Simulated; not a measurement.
# Pt3Pb, PBE: a self-consistent calculation at fixed positions

Program: an electronic-structure code (development build), plane waves with its own PAW datasets. The cell is strained, with displaced atoms. It was generated, and needn't be a real material.

## Input

Lengths are in Å, energies in eV and positions fractional. Keys for the starting density, mixing and convergence are left out.

```yaml
crystal:
  lattice:
    - [4.17693, 0.014861, -0.023846]
    - [0.014861, 4.178666, 0.00287]
    - [-0.023846, 0.00287, 4.108035]
  atoms:
    - { symbol: Pt, position: [0.009337, 0.502265, 0.463964] }
    - { symbol: Pt, position: [0.491297, 0.981904, 0.513395] }
    - { symbol: Pt, position: [0.499965, 0.49949, 0.962434] }
    - { symbol: Pb, position: [0.047624, 0.985506, 0.976485] }
kpoints:
  mp_grid: { grid: [4, 4, 5], shift: [0.5, 0.5, 0.5] }
magnetization:
  spin_polarized: false
scf:
  occupations: { method: fermi_dirac }
  lower_state_search: "off"
hamiltonian:
  pseudopotentials: { kind: paw }
  xc: pbe
basis:
  ecutwfc: 420
```

## Result

- Free energy: -49475.4241 eV per cell, -12368.8560 eV per atom (its zero depends on the PAW datasets)
- Energy extrapolated to zero smearing: -49475.4034 eV per cell
- Valence electrons: 68
- k-points at the start of the run: 40
- Spin: not polarised

Electrons near each atom are the smooth valence density's integral over a sphere (radii in Å: Pt 1.40, Pb 1.40). The spheres may overlap, only waves up to 11 Å⁻¹ are summed, and the values aren't ionic charges.

| Atom | Electrons |
|---|---|
| Pt 1 | 16.90 |
| Pt 2 | 16.95 |
| Pt 3 | 16.93 |
| Pb 4 | 12.15 |

Long-wave Fourier components of the smooth valence density, as its integral over the cell times exp(-iG·r), in electrons:

| h k l | d, Å | Re | Im |
|---|---|---|---|
| 0 1 0 | 4.179 | -4.08 | 2.60 |
| 1 0 0 | 4.177 | -4.38 | -4.45 |
| 0 0 1 | 4.108 | -4.02 | 2.70 |
| 1 1 0 | 2.965 | -3.35 | -2.51 |
| 1 0 -1 | 2.946 | -3.46 | 3.84 |
| 1 -1 0 | 2.943 | -3.88 | -1.71 |
| 0 1 1 | 2.932 | -3.49 | 1.14 |
| 0 1 -1 | 2.927 | -3.17 | -2.60 |
| 1 0 1 | 2.912 | -2.97 | -5.65 |
| 1 1 -1 | 2.412 | 30.0 | -4.31 |
| 1 -1 -1 | 2.403 | 29.7 | -6.92 |
| 1 1 1 | 2.396 | 30.5 | 3.65 |
| 1 -1 1 | 2.382 | 30.1 | 0.92 |
| 0 2 0 | 2.089 | 25.0 | 2.23 |

This state isn't known to be the ground state.
